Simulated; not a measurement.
# S8B4Ba2, PBE: a self-consistent calculation at fixed positions

Program: an electronic-structure code (development build), plane waves with its own PAW datasets. The cell is strained, with displaced atoms. It was generated, and needn't be a real material.

## Input

Lengths are in Å, energies in eV and positions fractional. Keys for the starting density, mixing and convergence are left out.

```yaml
crystal:
  lattice:
    - [6.62556, 0.05207, -0.018336]
    - [3.251283, -7.723556, 0.038779]
    - [2.166079, 0.051299, -5.653335]
  atoms:
    - { symbol: S, position: [0.281218, 0.030746, 0.758364] }
    - { symbol: S, position: [0.305701, 0.971197, 0.258738] }
    - { symbol: B, position: [0.862354, 0.737536, 0.630119] }
    - { symbol: B, position: [0.602752, 0.268859, 0.125798] }
    - { symbol: B, position: [0.44834, 0.038647, 0.944553] }
    - { symbol: B, position: [0.487773, 0.960655, 0.444269] }
    - { symbol: S, position: [0.429402, 0.269928, 0.95024] }
    - { symbol: S, position: [0.704018, 0.724704, 0.453529] }
    - { symbol: Ba, position: [0.889413, 0.306653, 0.532709] }
    - { symbol: Ba, position: [0.202934, 0.69286, 0.032304] }
    - { symbol: S, position: [0.688314, 0.093691, 0.327522] }
    - { symbol: S, position: [0.774317, 0.907871, 0.831467] }
    - { symbol: S, position: [0.148819, 0.569975, 0.577267] }
    - { symbol: S, position: [0.718515, 0.430908, 0.071393] }
kpoints:
  mp_grid: { grid: [3, 3, 3], shift: [0.0, 0.5, 0.5] }
magnetization:
  spin_polarized: false
scf:
  occupations: { method: fermi_dirac }
  lower_state_search: "off"
hamiltonian:
  pseudopotentials: { kind: paw }
  xc: pbe
basis:
  ecutwfc: 420
```

## Result

- Free energy: -19752.9863 eV per cell, -1410.9276 eV per atom (its zero depends on the PAW datasets)
- Energy extrapolated to zero smearing: -19752.9863 eV per cell
- Valence electrons: 80
- k-points at the start of the run: 14
- Spin: not polarised

Electrons near each atom are the smooth valence density's integral over a sphere (radii in Å: S 1.32, B 1.15, Ba 1.40). The spheres may overlap, only waves up to 11 Å⁻¹ are summed, and the values aren't ionic charges.

| Atom | Electrons |
|---|---|
| S 1 | 5.65 |
| S 2 | 5.62 |
| B 3 | 3.44 |
| B 4 | 3.42 |
| B 5 | 3.37 |
| B 6 | 3.24 |
| S 7 | 5.68 |
| S 8 | 5.66 |
| Ba 9 | 7.34 |
| Ba 10 | 7.33 |
| S 11 | 5.62 |
| S 12 | 5.69 |
| S 13 | 5.47 |
| S 14 | 5.55 |

Long-wave Fourier components of the smooth valence density, as the integral over the cell of the density times exp(-iG·r), in electrons:

| h k l | d, Å | Re | Im |
|---|---|---|---|
| 0 1 0 | 7.748 | 6.91 | -0.10 |
| 1 0 0 | 5.761 | -4.83 | 3.43 |
| 1 1 0 | 5.720 | -4.42 | 3.05 |
| 0 0 1 | 5.647 | 0.18 | 0.27 |
| 1 0 1 | 4.965 | -6.38 | -2.55 |
| 1 1 1 | 4.905 | 5.83 | 1.68 |
| 0 1 -1 | 4.590 | 2.07 | -1.94 |
| 0 1 1 | 4.537 | -1.90 | -2.09 |
| 1 -1 0 | 3.984 | -13.6 | -7.42 |
| 1 2 0 | 3.943 | -13.4 | -7.34 |
| 0 2 0 | 3.874 | -0.47 | -0.24 |
| 1 -1 1 | 3.704 | -0.13 | -4.38 |
| 1 2 1 | 3.631 | -0.15 | 4.31 |
| 1 1 -1 | 3.486 | 9.39 | 11.4 |

This state isn't known to be the ground state.
